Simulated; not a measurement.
# SnP2Se6K2, r2SCAN: a self-consistent calculation at fixed positions

Program: an electronic-structure code (development build), plane waves with its own PAW datasets. The cell is a known structure type with other elements put in, then strained and with its atoms displaced. It was generated, and needn't be a real material.

## Input

Lengths are in Å, energies in eV and positions fractional. Keys for the starting density, mixing and convergence are left out.

```yaml
crystal:
  lattice:
    - [3.322931, 5.701902, 0.015769]
    - [-3.247882, 5.658572, 0.032978]
    - [-0.018456, 0.030185, 7.404024]
  atoms:
    - { symbol: Sn, position: [0.011154, 0.993653, 0.999401] }
    - { symbol: P, position: [0.327666, 0.337887, 0.070851] }
    - { symbol: P, position: [0.671034, 0.660951, 0.929728] }
    - { symbol: Se, position: [0.115202, 0.227395, 0.228774] }
    - { symbol: Se, position: [0.658718, 0.118214, 0.225198] }
    - { symbol: Se, position: [0.221031, 0.657089, 0.224043] }
    - { symbol: Se, position: [0.881671, 0.778815, 0.777426] }
    - { symbol: Se, position: [0.33974, 0.882283, 0.776085] }
    - { symbol: Se, position: [0.778976, 0.342682, 0.773624] }
    - { symbol: K, position: [0.32115, 0.335104, 0.601878] }
    - { symbol: K, position: [0.664436, 0.667708, 0.395283] }
kpoints:
  mp_grid: { grid: [3, 3, 3], shift: [0.5, 0.0, 0.5] }
magnetization:
  spin_polarized: false
scf:
  occupations: { method: fermi_dirac, width: 0.0237 }
  lower_state_search: "off"
hamiltonian:
  pseudopotentials: { kind: paw }
  xc: r2scan
basis:
  ecutwfc: 500
```

## Result

- Free energy: -43516.4874 eV per cell, -3956.0443 eV per atom (its zero depends on the PAW datasets)
- Energy extrapolated to zero smearing: -43516.4874 eV per cell
- Valence electrons: 138
- k-points at the start of the run: 14
- Spin: not polarised

Electrons near each atom are the smooth valence density's integral over a sphere (radii in Å: Sn 1.40, P 1.39, Se 1.40, K 1.40). The spheres may overlap, only waves up to 11 Å⁻¹ are summed, and the values aren't ionic charges.

| Atom | Electrons |
|---|---|
| Sn 1 | 12.43 |
| P 2 | 4.89 |
| P 3 | 4.88 |
| Se 4 | 15.25 |
| Se 5 | 15.20 |
| Se 6 | 15.31 |
| Se 7 | 15.26 |
| Se 8 | 15.24 |
| Se 9 | 15.27 |
| K 10 | 7.85 |
| K 11 | 7.85 |

Long-wave Fourier components of the smooth valence density, as its integral over the cell times exp(-iG·r), in electrons:

| h k l | d, Å | Re | Im |
|---|---|---|---|
| 0 0 1 | 7.404 | 21.4 | -0.16 |
| 1 0 0 | 5.720 | 12.1 | -0.98 |
| 1 1 0 | 5.680 | 10.2 | -0.46 |
| 0 1 0 | 5.655 | 10.2 | 0.36 |
| 1 0 -1 | 4.527 | 30.8 | -0.68 |
| 1 0 1 | 4.526 | -2.08 | -0.06 |
| 1 1 1 | 4.525 | 32.1 | 0.52 |
| 0 1 1 | 4.513 | -2.49 | 1.66 |
| 1 1 -1 | 4.488 | -2.47 | 0.05 |
| 0 1 -1 | 4.476 | 31.2 | 0.63 |
| 0 0 2 | 3.702 | -54.5 | 0.87 |
| 2 1 0 | 3.300 | -1.47 | -0.10 |
| 1 -1 0 | 3.285 | -2.20 | 0.02 |
| 1 2 0 | 3.262 | -2.02 | 1.06 |

This state isn't known to be the ground state.
